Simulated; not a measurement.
# Ag4Er2In2, PBE +U: a self-consistent calculation at fixed positions

Program: an electronic-structure code (development build), plane waves with its own PAW datasets. The cell matches entry 1509792 of the Crystallography Open Database, at 0.974 times its volume per atom.

## Input

Lengths are in Å, energies in eV and positions fractional. Keys for the starting density, mixing and convergence are left out.

```yaml
crystal:
  lattice:
    - [3.41052769, 6.82105537, 3.41052769]
    - [3.41052769, 0.0, 3.41052769]
    - [-3.41052769, 0.0, 3.41052769]
  atoms:
    - { symbol: Ag, position: [0.25, 0.25, 0.0] }
    - { symbol: Ag, position: [0.75, 0.25, 0.5] }
    - { symbol: Ag, position: [0.25, 0.75, 0.5] }
    - { symbol: Ag, position: [0.75, 0.75, 0.0] }
    - { symbol: Er, position: [0.0, 0.0, 0.0] }
    - { symbol: Er, position: [0.5, 0.0, 0.5] }
    - { symbol: In, position: [0.0, 0.5, 0.5] }
    - { symbol: In, position: [0.5, 0.5, 0.0] }
kpoints:
  mp_grid: { grid: [3, 5, 4], shift: [0.0, 0.0, 0.0] }
magnetization:
  spin_polarized: true
scf:
  occupations: { method: fermi_dirac }
hamiltonian:
  pseudopotentials: { kind: paw }
  xc: pbe
  hubbard:
    projectors: all-electron-ortho-atomic
    sites: [{ species: Er, l: f, u_eff: 3.43 }]
basis:
  ecutwfc: 420
```

## Result

- Free energy: -65733.7683 eV per cell, -8216.7210 eV per atom (its zero depends on the PAW datasets)
- Energy extrapolated to zero smearing: -65733.6556 eV per cell
- Valence electrons: 146
- k-points at the start of the run: 31 (the crystal's symmetry wasn't imposed)
- Spin: collinear
- Total spin moment of the cell: about 5.5 μB

Electrons near each atom are the smooth valence density's integral over a sphere (radii in Å: Ag 1.40, Er 1.40, In 1.40). The spheres may overlap, only waves up to 11 Å⁻¹ are summed, and the values aren't ionic charges. The spin moments are the program's own, from other spheres that don't overlap.

| Atom | Electrons | Spin moment, μB |
|---|---|---|
| Ag 1 | 18.18 | 0.00 |
| Ag 2 | 18.18 | 0.00 |
| Ag 3 | 18.18 | 0.00 |
| Ag 4 | 18.18 | 0.00 |
| Er 5 | 19.97 | 2.72 |
| Er 6 | 19.97 | 2.72 |
| In 7 | 11.55 | 0.00 |
| In 8 | 11.55 | 0.00 |

Long-wave Fourier components of the smooth valence density, as its integral over the cell times exp(-iG·r), in electrons:

| h k l | d, Å | Re | Im |
|---|---|---|---|
| 1 0 -1 | 3.938 | 15.0 | 0.00 |
| 2 1 0 | 3.938 | 15.0 | 0.00 |
| 0 1 0 | 3.938 | 15.0 | 0.00 |
| 1 0 1 | 3.938 | 15.0 | 0.00 |
| 1 1 1 | 3.410 | -7.00 | 0.00 |
| 1 1 -1 | 3.410 | -7.01 | 0.00 |
| 2 0 0 | 3.410 | -7.02 | 0.00 |
| 0 0 2 | 2.412 | 78.1 | 0.00 |
| 2 2 0 | 2.412 | 78.1 | 0.00 |
| 1 -1 -1 | 2.412 | 78.1 | 0.00 |
| 3 1 1 | 2.412 | 78.1 | 0.00 |
| 3 1 -1 | 2.412 | 78.1 | 0.00 |
| 1 -1 1 | 2.412 | 78.1 | 0.00 |
| 0 1 2 | 2.057 | 11.2 | 0.00 |

This state isn't known to be the ground state. An open f shell has many self-consistent states, and a run often ends in a higher one.
